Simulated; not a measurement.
# Ir4, r2SCAN: a self-consistent calculation at fixed positions

Program: an electronic-structure code (development build), plane waves with its own PAW datasets. The cell is strained, with displaced atoms. It was generated, and needn't be a real material.

## Input

Lengths are in Å, energies in eV and positions fractional. Keys for the starting density, mixing and convergence are left out.

```yaml
crystal:
  lattice:
    - [-1.882791, 3.758254, 1.876194]
    - [1.888827, -1.869423, 3.739015]
    - [1.873948, 1.870673, 0.008065]
  atoms:
    - { symbol: Ir, position: [0.992773, 0.993574, 0.981737] }
    - { symbol: Ir, position: [0.005244, 0.511044, 0.495035] }
    - { symbol: Ir, position: [0.496918, 0.754735, 0.751219] }
    - { symbol: Ir, position: [0.499691, 0.263088, 0.236814] }
kpoints:
  mp_grid: { grid: [4, 4, 7], shift: [0.5, 0.5, 0.5] }
magnetization:
  spin_polarized: false
scf:
  occupations: { method: gaussian, width: 0.0145 }
  lower_state_search: "off"
hamiltonian:
  pseudopotentials: { kind: paw }
  xc: r2scan
basis:
  ecutwfc: 500
```

## Result

- Free energy: -47794.3365 eV per cell, -11948.5841 eV per atom (its zero depends on the PAW datasets)
- Energy extrapolated to zero smearing: -47794.3363 eV per cell
- Valence electrons: 68
- k-points at the start of the run: 56
- Spin: not polarised

Electrons near each atom are the smooth valence density's integral over a sphere (radii in Å: Ir 1.40). The spheres may overlap, only waves up to 11 Å⁻¹ are summed, and the values aren't ionic charges.

| Atom | Electrons |
|---|---|
| Ir 1 | 16.50 |
| Ir 2 | 16.53 |
| Ir 3 | 16.55 |
| Ir 4 | 16.47 |

Long-wave Fourier components of the smooth valence density, as its integral over the cell times exp(-iG·r), in electrons:

| h k l | d, Å | Re | Im |
|---|---|---|---|
| 0 1 0 | 4.514 | -0.67 | 1.48 |
| 1 0 0 | 4.337 | -0.02 | -0.12 |
| 1 -1 0 | 3.450 | 0.40 | -0.33 |
| 1 1 0 | 2.881 | 0.69 | 1.79 |
| 1 0 1 | 2.534 | -0.71 | 1.30 |
| 0 0 1 | 2.531 | 0.69 | 0.71 |
| 0 1 1 | 2.264 | -0.09 | 1.08 |
| 0 2 0 | 2.257 | 0.01 | 1.16 |
| 1 -1 1 | 2.254 | 0.04 | -0.14 |
| 2 0 0 | 2.168 | 26.1 | 0.44 |
| 1 1 1 | 2.167 | 25.9 | 0.73 |
| 1 -2 0 | 2.166 | 25.9 | 2.05 |
| 0 1 -1 | 2.155 | 25.6 | -2.33 |
| 2 -1 0 | 2.107 | -0.12 | 0.28 |

This state isn't known to be the ground state.
